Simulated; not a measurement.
# CoSe4SnCu2, a composed functional: a self-consistent calculation at fixed positions

Program: an electronic-structure code (development build), plane waves with its own PAW datasets. The cell is a slab in vacuum. It was generated, and needn't be a real material.

## Input

Lengths are in Å, energies in eV and positions fractional. Keys for the starting density, mixing and convergence are left out.

```yaml
crystal:
  lattice:
    - [6.883403, 0.0, 0.0]
    - [2.370373, 5.077567, 0.0]
    - [0.0, 0.0, 21.54008599]
  atoms:
    - { symbol: Co, position: [0.27478, 0.848625, 0.5460408] }
    - { symbol: Se, position: [0.783455, 0.333052, 0.3946131] }
    - { symbol: Se, position: [0.567063, 0.475815, 0.5717307] }
    - { symbol: Se, position: [0.959034, 0.775965, 0.5184397] }
    - { symbol: Se, position: [0.396794, 0.016251, 0.46342219] }
    - { symbol: Sn, position: [0.067117, 0.467659, 0.43073852] }
    - { symbol: Cu, position: [0.877844, 0.555546, 0.60538691] }
    - { symbol: Cu, position: [0.680372, 0.163059, 0.48727197] }
kpoints:
  mp_grid: { grid: [3, 4, 1], shift: [0.5, 0.5, 0.0] }
magnetization:
  spin_polarized: false
scf:
  occupations: { method: gaussian, width: 0.0143 }
  lower_state_search: "off"
hamiltonian:
  pseudopotentials: { kind: paw }
  xc: { exchange: slater, correlation: pbe }
efield:
  axis: 3
  dipole_correction: true
  amplitude: -0.085
basis:
  ecutwfc: 420
```

## Result

- Free energy: -45277.8386 eV per cell, -5659.7298 eV per atom (its zero depends on the PAW datasets)
- Energy extrapolated to zero smearing: -45277.8375 eV per cell
- Valence electrons: 133
- k-points at the start of the run: 6
- Spin: not polarised

Electrons near each atom are the smooth valence density's integral over a sphere (radii in Å: Co 1.39, Se 1.40, Sn 1.40, Cu 1.40). The spheres may overlap, only waves up to 11 Å⁻¹ are summed, and the values aren't ionic charges.

| Atom | Electrons |
|---|---|
| Co 1 | 16.45 |
| Se 2 | 14.89 |
| Se 3 | 14.95 |
| Se 4 | 15.12 |
| Se 5 | 14.88 |
| Sn 6 | 12.25 |
| Cu 7 | 18.15 |
| Cu 8 | 18.60 |

Long-wave Fourier components of the smooth valence density, as its integral over the cell times exp(-iG·r), in electrons:

| h k l | d, Å | Re | Im |
|---|---|---|---|
| 0 0 1 | 21.540 | -120 | 4.45 |
| 0 0 2 | 10.770 | 87.5 | -7.74 |
| 0 0 3 | 7.180 | -46.4 | 8.94 |
| 1 0 0 | 6.237 | 5.80 | 22.9 |
| 1 0 1 | 5.991 | -3.28 | -18.2 |
| 1 0 -1 | 5.991 | -2.95 | -17.6 |
| 1 0 2 | 5.397 | -3.29 | 6.48 |
| 1 0 -2 | 5.397 | -3.70 | 4.60 |
| 0 0 4 | 5.385 | 10.9 | -7.65 |
| 1 1 0 | 5.145 | 4.37 | -7.30 |
| 0 1 0 | 5.078 | -13.9 | -0.59 |
| 1 1 1 | 5.004 | -2.91 | 2.50 |
| 1 1 -1 | 5.004 | -7.05 | 3.92 |
| 0 1 1 | 4.942 | -9.98 | -8.60 |

This state isn't known to be the ground state.
